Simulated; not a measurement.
# O8P2Hg4, r2SCAN: a self-consistent calculation at fixed positions

Program: an electronic-structure code (development build), plane waves with its own PAW datasets. The cell is a known structure type with other elements put in, then strained and with its atoms displaced. It was generated, and needn't be a real material.

## Input

Lengths are in Å, energies in eV and positions fractional. Keys for the starting density, mixing and convergence are left out.

```yaml
crystal:
  lattice:
    - [-3.258668, 5.187467, 0.015047]
    - [3.269921, 0.023322, 5.625212]
    - [3.24373, 5.178158, 0.036575]
  atoms:
    - { symbol: O, position: [0.297397, 0.090958, 0.182414] }
    - { symbol: O, position: [0.791993, 0.096926, 0.244729] }
    - { symbol: O, position: [0.246909, 0.421584, 0.797102] }
    - { symbol: O, position: [0.151232, 0.417, 0.281077] }
    - { symbol: O, position: [0.704411, 0.905978, 0.824542] }
    - { symbol: O, position: [0.224369, 0.919895, 0.766032] }
    - { symbol: O, position: [0.799403, 0.596867, 0.205949] }
    - { symbol: O, position: [0.851977, 0.612141, 0.689859] }
    - { symbol: P, position: [0.141692, 0.260602, 0.121123] }
    - { symbol: P, position: [0.868281, 0.732122, 0.874041] }
    - { symbol: Hg, position: [0.438771, 0.245524, 0.439779] }
    - { symbol: Hg, position: [0.838586, 0.268554, 0.783092] }
    - { symbol: Hg, position: [0.561449, 0.762139, 0.553827] }
    - { symbol: Hg, position: [0.191835, 0.762669, 0.193233] }
kpoints:
  mp_grid: { grid: [4, 3, 4], shift: [0.0, 0.0, 0.5] }
magnetization:
  spin_polarized: false
scf:
  occupations: { method: fermi_dirac }
  lower_state_search: "off"
hamiltonian:
  pseudopotentials: { kind: paw }
  xc: r2scan
basis:
  ecutwfc: 500
```

## Result

- Free energy: -61369.6693 eV per cell, -4383.5478 eV per atom (its zero depends on the PAW datasets)
- Energy extrapolated to zero smearing: -61369.6299 eV per cell
- Valence electrons: 138
- k-points at the start of the run: 24
- Spin: not polarised

Electrons near each atom are the smooth valence density's integral over a sphere (radii in Å: O 0.95, P 1.39, Hg 1.40). The spheres may overlap, only waves up to 11 Å⁻¹ are summed, and the values aren't ionic charges.

| Atom | Electrons |
|---|---|
| O 1 | 5.76 |
| O 2 | 5.70 |
| O 3 | 5.77 |
| O 4 | 5.85 |
| O 5 | 5.69 |
| O 6 | 5.66 |
| O 7 | 5.67 |
| O 8 | 5.88 |
| P 9 | 7.08 |
| P 10 | 6.69 |
| Hg 11 | 18.63 |
| Hg 12 | 18.58 |
| Hg 13 | 18.68 |
| Hg 14 | 18.70 |

Long-wave Fourier components of the smooth valence density, as its integral over the cell times exp(-iG·r), in electrons:

| h k l | d, Å | Re | Im |
|---|---|---|---|
| 0 1 0 | 5.614 | 0.80 | 0.93 |
| 1 0 1 | 5.183 | 0.07 | -2.07 |
| 0 1 1 | 4.961 | 6.45 | -0.50 |
| 1 -1 0 | 4.951 | -11.4 | -0.45 |
| 1 0 0 | 4.950 | -4.59 | -1.86 |
| 0 0 1 | 4.919 | -11.8 | -0.29 |
| 1 1 1 | 3.827 | 31.9 | -1.55 |
| 1 -1 1 | 3.789 | -30.0 | -0.07 |
| 1 -1 -1 | 3.251 | 5.38 | -1.15 |
| 0 2 1 | 3.110 | 0.17 | 1.46 |
| 1 -2 0 | 3.098 | -0.85 | -0.95 |
| 1 1 0 | 3.096 | -6.17 | -2.70 |
| 0 1 -1 | 3.079 | -1.27 | 3.07 |
| 2 0 1 | 2.952 | -38.3 | 1.48 |

This state isn't known to be the ground state.
